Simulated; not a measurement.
# FeO3Ba, a composed functional: a self-consistent calculation at fixed positions

Program: an electronic-structure code (development build), plane waves with its own PAW datasets. The cell is strained, with displaced atoms. It was generated, and needn't be a real material.

## Input

Lengths are in Å, energies in eV and positions fractional. Keys for the starting density, mixing and convergence are left out.

```yaml
crystal:
  lattice:
    - [4.062331, -0.008845, 0.02652]
    - [-0.008845, 4.056327, -0.065544]
    - [0.02652, -0.065544, 3.921008]
  atoms:
    - { symbol: Fe, position: [0.440229, 0.463958, 0.484827], spin: 4.0 }
    - { symbol: O, position: [0.489054, 0.444904, 0.994308] }
    - { symbol: O, position: [0.996378, 0.536102, 0.48947] }
    - { symbol: O, position: [0.481112, 0.025376, 0.558717] }
    - { symbol: Ba, position: [0.994813, 0.0493, 0.984389] }
kpoints:
  mp_grid: { grid: [3, 3, 3], shift: [0, 0, 0] }
magnetization:
  spin_polarized: true
scf:
  occupations: { method: fermi_dirac, width: 0.055 }
hamiltonian:
  pseudopotentials: { kind: paw }
  xc:
    exchange: pbe
    correlation: pbe
    exx: { coeff: 0.245, omega: 0.322 }
basis:
  ecutwfc: 420
```

## Result

The hybrid ran on the mesh above. Its free energy and density were then corrected to a 5×5×5 mesh, by adding the change that a PBE run showed between the two meshes.

- Free energy: -12136.2713 eV per cell, -2427.2543 eV per atom (its zero depends on the PAW datasets)
- Valence electrons: 44
- k-points at the start of the run: 14
- Spin: collinear
- Total spin moment of the cell: about 3.9 μB

Electrons near each atom are the smooth valence density's integral over a sphere (radii in Å: Fe 1.40, O 0.95, Ba 1.40). The spheres may overlap, only waves up to 11 Å⁻¹ are summed, and the values aren't ionic charges. The spin moments are the program's own, from other spheres that don't overlap.

| Atom | Electrons | Spin moment, μB |
|---|---|---|
| Fe 1 | 16.21 | 3.39 |
| O 2 | 5.69 | 0.02 |
| O 3 | 5.66 | 0.09 |
| O 4 | 5.67 | 0.06 |
| Ba 5 | 7.46 | 0.01 |

Long-wave Fourier components of the smooth valence density, as the integral over the cell of the density times exp(-iG·r), in electrons:

| h k l | d, Å | Re | Im |
|---|---|---|---|
| 1 0 0 | 4.062 | -11.6 | -5.39 |
| 0 1 0 | 4.055 | -12.1 | -5.95 |
| 0 0 1 | 3.919 | -12.1 | 0.99 |
| 1 -1 0 | 2.876 | 9.44 | -0.81 |
| 0 1 -1 | 2.865 | 9.35 | -3.32 |
| 1 1 0 | 2.864 | 7.26 | 8.17 |
| 1 0 1 | 2.839 | 8.18 | 3.43 |
| 1 0 -1 | 2.802 | 8.43 | 4.84 |
| 0 1 1 | 2.773 | 9.49 | 2.66 |
| 1 -1 1 | 2.355 | 3.27 | -1.58 |
| 1 1 -1 | 2.328 | 3.81 | -3.75 |
| 1 1 1 | 2.297 | 4.66 | -6.74 |
| 1 -1 -1 | 2.283 | 2.13 | 1.62 |
| 2 0 0 | 2.031 | 16.3 | 7.10 |

This state isn't known to be the ground state. The atoms' spin moments are those before the correction to the finer mesh. A hybrid can settle in a wrong state on a partly filled d or f shell, so these values are doubtful.
